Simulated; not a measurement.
# Be9O8, r2SCAN: a self-consistent calculation at fixed positions

Program: an electronic-structure code (development build), plane waves with its own PAW datasets. The cell is a slab in vacuum. It was generated, and needn't be a real material.

## Input

Lengths are in Å, energies in eV and positions fractional. Keys for the starting density, mixing and convergence are left out.

```yaml
crystal:
  lattice:
    - [7.98261187, 0.0, 0.0]
    - [-3.99130593, 6.91314467, 0.0]
    - [0.0, 0.0, 12.0]
  atoms:
    - { symbol: Be, position: [0.0, 0.0, 0.5], spin: 0.3333 }
    - { symbol: Be, position: [0.0, 0.333333333, 0.5] }
    - { symbol: Be, position: [0.0, 0.666666667, 0.5] }
    - { symbol: Be, position: [0.333333333, 0.0, 0.5] }
    - { symbol: Be, position: [0.333333333, 0.333333333, 0.5] }
    - { symbol: Be, position: [0.333333333, 0.666666667, 0.5] }
    - { symbol: Be, position: [0.666666667, 0.0, 0.5], spin: 0.3333 }
    - { symbol: Be, position: [0.666666667, 0.333333333, 0.5] }
    - { symbol: Be, position: [0.666666667, 0.666666667, 0.5], spin: 0.3333 }
    - { symbol: O, position: [0.111111111, 0.222222222, 0.5] }
    - { symbol: O, position: [0.111111111, 0.555555556, 0.5] }
    - { symbol: O, position: [0.111111111, 0.888888889, 0.5] }
    - { symbol: O, position: [0.444444444, 0.222222222, 0.5] }
    - { symbol: O, position: [0.444444444, 0.555555556, 0.5] }
    - { symbol: O, position: [0.444444444, 0.888888889, 0.5] }
    - { symbol: O, position: [0.777777778, 0.222222222, 0.5] }
    - { symbol: O, position: [0.777777778, 0.555555556, 0.5] }
kpoints:
  mp_grid: { grid: [3, 3, 1], shift: [0.0, 0.0, 0.0] }
magnetization:
  spin_polarized: true
scf:
  occupations: { method: fermi_dirac, width: 0.0143 }
hamiltonian:
  pseudopotentials: { kind: paw }
  xc: r2scan
basis:
  ecutwfc: 500
total_charge: 1
```

## Result

- Free energy: -5407.2932 eV per cell, -318.0761 eV per atom (its zero depends on the PAW datasets)
- Energy extrapolated to zero smearing: -5407.2932 eV per cell
- Valence electrons: 65
- k-points at the start of the run: 3
- Spin: collinear
- Total spin moment of the cell: about 1.0 μB

Electrons near each atom are the smooth valence density's integral over a sphere (radii in Å: Be 1.31, O 0.95). The spheres may overlap, only waves up to 11 Å⁻¹ are summed, and the values aren't ionic charges. The spin moments are the program's own, from other spheres that don't overlap.

| Atom | Electrons | Spin moment, μB |
|---|---|---|
| Be 1 | 3.53 | 0.03 |
| Be 2 | 4.77 | 0.00 |
| Be 3 | 4.77 | 0.00 |
| Be 4 | 4.74 | 0.00 |
| Be 5 | 4.74 | 0.00 |
| Be 6 | 4.77 | 0.00 |
| Be 7 | 3.53 | 0.03 |
| Be 8 | 4.74 | 0.00 |
| Be 9 | 3.53 | 0.03 |
| O 10 | 5.95 | 0.02 |
| O 11 | 5.96 | 0.00 |
| O 12 | 5.95 | 0.02 |
| O 13 | 5.96 | 0.00 |
| O 14 | 5.95 | 0.02 |
| O 15 | 5.95 | 0.02 |
| O 16 | 5.95 | 0.02 |
| O 17 | 5.95 | 0.02 |

Long-wave Fourier components of the smooth valence density, as its integral over the cell times exp(-iG·r), in electrons:

| h k l | d, Å | Re | Im |
|---|---|---|---|
| 0 0 1 | 12.000 | -63.0 | 0.00 |
| 1 0 0 | 6.913 | -1.04 | -5.93 |
| 0 1 0 | 6.913 | -4.62 | -3.87 |
| 1 -1 0 | 6.913 | -4.62 | -3.87 |
| 0 0 2 | 6.000 | 57.6 | 0.00 |
| 0 1 1 | 5.990 | 4.52 | 3.79 |
| 0 1 -1 | 5.990 | 4.52 | 3.79 |
| 1 0 1 | 5.990 | 1.02 | 5.81 |
| 1 0 -1 | 5.990 | 1.02 | 5.81 |
| 1 -1 1 | 5.990 | 4.52 | 3.79 |
| 1 -1 -1 | 5.990 | 4.52 | 3.79 |
| 1 0 2 | 4.531 | -0.95 | -5.44 |
| 1 0 -2 | 4.531 | -0.95 | -5.44 |
| 1 -1 2 | 4.531 | -4.24 | -3.55 |

This state isn't known to be the ground state.
